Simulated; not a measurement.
# H2Fe2O8, r2SCAN: a self-consistent calculation at fixed positions

Program: an electronic-structure code (development build), plane waves with its own PAW datasets. The cell is a known structure type with other elements put in, then strained and with its atoms displaced. It was generated, and needn't be a real material.

## Input

Lengths are in Å, energies in eV and positions fractional. Keys for the starting density, mixing and convergence are left out.

```yaml
crystal:
  lattice:
    - [4.685088, 0.107073, -0.146225]
    - [0.12425, 5.508129, 0.128704]
    - [-0.153871, 0.111212, 4.4544]
  atoms:
    - { symbol: H, position: [0.985754, 0.189921, 0.239002] }
    - { symbol: H, position: [0.019048, 0.813838, 0.775598] }
    - { symbol: Fe, position: [0.50141, 0.318641, 0.764125] }
    - { symbol: Fe, position: [0.492568, 0.668804, 0.244975] }
    - { symbol: O, position: [0.157435, 0.20708, 0.894497] }
    - { symbol: O, position: [0.859811, 0.193548, 0.634346] }
    - { symbol: O, position: [0.852664, 0.793529, 0.091451] }
    - { symbol: O, position: [0.167457, 0.818821, 0.393277] }
    - { symbol: O, position: [0.225546, 0.277932, 0.308945] }
    - { symbol: O, position: [0.788641, 0.311188, 0.205777] }
    - { symbol: O, position: [0.782472, 0.703565, 0.70075] }
    - { symbol: O, position: [0.209123, 0.706888, 0.805792] }
kpoints:
  mp_grid: { grid: [4, 4, 4], shift: [0.5, 0.5, 0.0] }
magnetization:
  spin_polarized: false
scf:
  occupations: { method: methfessel_paxton, width: 0.0213 }
  lower_state_search: "off"
hamiltonian:
  pseudopotentials: { kind: paw }
  xc: r2scan
basis:
  ecutwfc: 500
```

## Result

- Free energy: -13522.0775 eV per cell, -1126.8398 eV per atom (its zero depends on the PAW datasets)
- Energy extrapolated to zero smearing: -13522.0774 eV per cell
- Valence electrons: 82
- k-points at the start of the run: 32
- Spin: not polarised

Electrons near each atom are the smooth valence density's integral over a sphere (radii in Å: H 0.66, Fe 1.40, O 0.95). The spheres may overlap, only waves up to 11 Å⁻¹ are summed, and the values aren't ionic charges.

| Atom | Electrons |
|---|---|
| H 1 | 0.86 |
| H 2 | 0.97 |
| Fe 3 | 15.51 |
| Fe 4 | 15.41 |
| O 5 | 5.40 |
| O 6 | 5.37 |
| O 7 | 5.36 |
| O 8 | 5.36 |
| O 9 | 5.42 |
| O 10 | 5.53 |
| O 11 | 5.40 |
| O 12 | 5.58 |

Long-wave Fourier components of the smooth valence density, as its integral over the cell times exp(-iG·r), in electrons:

| h k l | d, Å | Re | Im |
|---|---|---|---|
| 0 1 0 | 5.498 | -11.1 | -0.64 |
| 1 0 0 | 4.673 | -9.11 | -1.24 |
| 0 0 1 | 4.443 | 2.41 | 0.90 |
| 1 1 0 | 3.648 | 13.9 | -0.98 |
| 0 1 1 | 3.545 | 13.1 | 0.84 |
| 1 -1 0 | 3.480 | 13.4 | -1.57 |
| 0 1 -1 | 3.374 | -15.6 | -1.03 |
| 1 0 -1 | 3.334 | 0.79 | -0.32 |
| 1 0 1 | 3.117 | -1.83 | 1.80 |
| 1 -1 -1 | 2.856 | -11.8 | -0.37 |
| 1 1 -1 | 2.846 | 14.6 | 2.68 |
| 1 1 1 | 2.794 | -23.1 | 0.69 |
| 0 2 0 | 2.749 | -39.3 | -0.56 |
| 1 -1 1 | 2.636 | 20.7 | -0.89 |

This state isn't known to be the ground state.
